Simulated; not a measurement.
# Cr4Sb8, r2SCAN: a self-consistent calculation at fixed positions

Program: an electronic-structure code (development build), plane waves with its own PAW datasets. The cell is a slab in vacuum. It was generated, and needn't be a real material.

## Input

Lengths are in Å, energies in eV and positions fractional. Keys for the starting density, mixing and convergence are left out.

```yaml
crystal:
  lattice:
    - [6.177682, 0.0, 0.0]
    - [-0.155016, 7.086468, 0.0]
    - [0.0, 0.0, 22.55292709]
  atoms:
    - { symbol: Cr, position: [0.933444, 0.985509, 0.38831617] }
    - { symbol: Cr, position: [0.932111, 0.027397, 0.55500258] }
    - { symbol: Cr, position: [0.495883, 0.509361, 0.47012216] }
    - { symbol: Cr, position: [0.519322, 0.548605, 0.62310879] }
    - { symbol: Sb, position: [0.189241, 0.380852, 0.37689121] }
    - { symbol: Sb, position: [0.098303, 0.359851, 0.5255067] }
    - { symbol: Sb, position: [0.803742, 0.661223, 0.38041633] }
    - { symbol: Sb, position: [0.836919, 0.606341, 0.54817366] }
    - { symbol: Sb, position: [0.676501, 0.140334, 0.45655535] }
    - { symbol: Sb, position: [0.703452, 0.155822, 0.61069769] }
    - { symbol: Sb, position: [0.348275, 0.859004, 0.47458701] }
    - { symbol: Sb, position: [0.351286, 0.865002, 0.60975082] }
kpoints:
  mp_grid: { grid: [3, 3, 1], shift: [0.5, 0.5, 0.0] }
magnetization:
  spin_polarized: false
scf:
  occupations: { method: cold, width: 0.0387 }
  lower_state_search: "off"
hamiltonian:
  pseudopotentials: { kind: paw }
  xc: r2scan
efield:
  axis: 3
  dipole_correction: true
basis:
  ecutwfc: 500
```

## Result

- Free energy: -65506.6757 eV per cell, -5458.8896 eV per atom (its zero depends on the PAW datasets)
- Energy extrapolated to zero smearing: -65506.6777 eV per cell
- Valence electrons: 176
- k-points at the start of the run: 5
- Spin: not polarised

Electrons near each atom are the smooth valence density's integral over a sphere (radii in Å: Cr 1.40, Sb 1.40). The spheres may overlap, only waves up to 11 Å⁻¹ are summed, and the values aren't ionic charges.

| Atom | Electrons |
|---|---|
| Cr 1 | 13.09 |
| Cr 2 | 13.54 |
| Cr 3 | 12.98 |
| Cr 4 | 12.99 |
| Sb 5 | 12.90 |
| Sb 6 | 13.21 |
| Sb 7 | 13.07 |
| Sb 8 | 13.29 |
| Sb 9 | 13.16 |
| Sb 10 | 13.40 |
| Sb 11 | 13.02 |
| Sb 12 | 13.07 |

Long-wave Fourier components of the smooth valence density, as the integral over the cell of the density times exp(-iG·r), in electrons:

| h k l | d, Å | Re | Im |
|---|---|---|---|
| 0 0 1 | 22.553 | -149 | 1.71 |
| 0 0 2 | 11.277 | 83.5 | -4.13 |
| 0 0 3 | 7.518 | -13.0 | 6.68 |
| 0 1 0 | 7.087 | -2.18 | 2.80 |
| 0 1 1 | 6.761 | 0.33 | 2.66 |
| 0 1 -1 | 6.761 | 2.00 | -5.38 |
| 1 0 0 | 6.176 | -0.38 | 18.3 |
| 0 1 2 | 6.000 | 1.68 | -7.05 |
| 0 1 -2 | 6.000 | -0.72 | 2.87 |
| 1 0 1 | 5.957 | -1.55 | -31.9 |
| 1 0 -1 | 5.957 | 1.69 | 1.44 |
| 0 0 4 | 5.638 | -30.7 | -7.69 |
| 1 0 2 | 5.417 | 3.27 | 25.9 |
| 1 0 -2 | 5.417 | -2.42 | -11.7 |

This state isn't known to be the ground state. Spin polarisation was switched off, and a magnetic state may lie much lower.
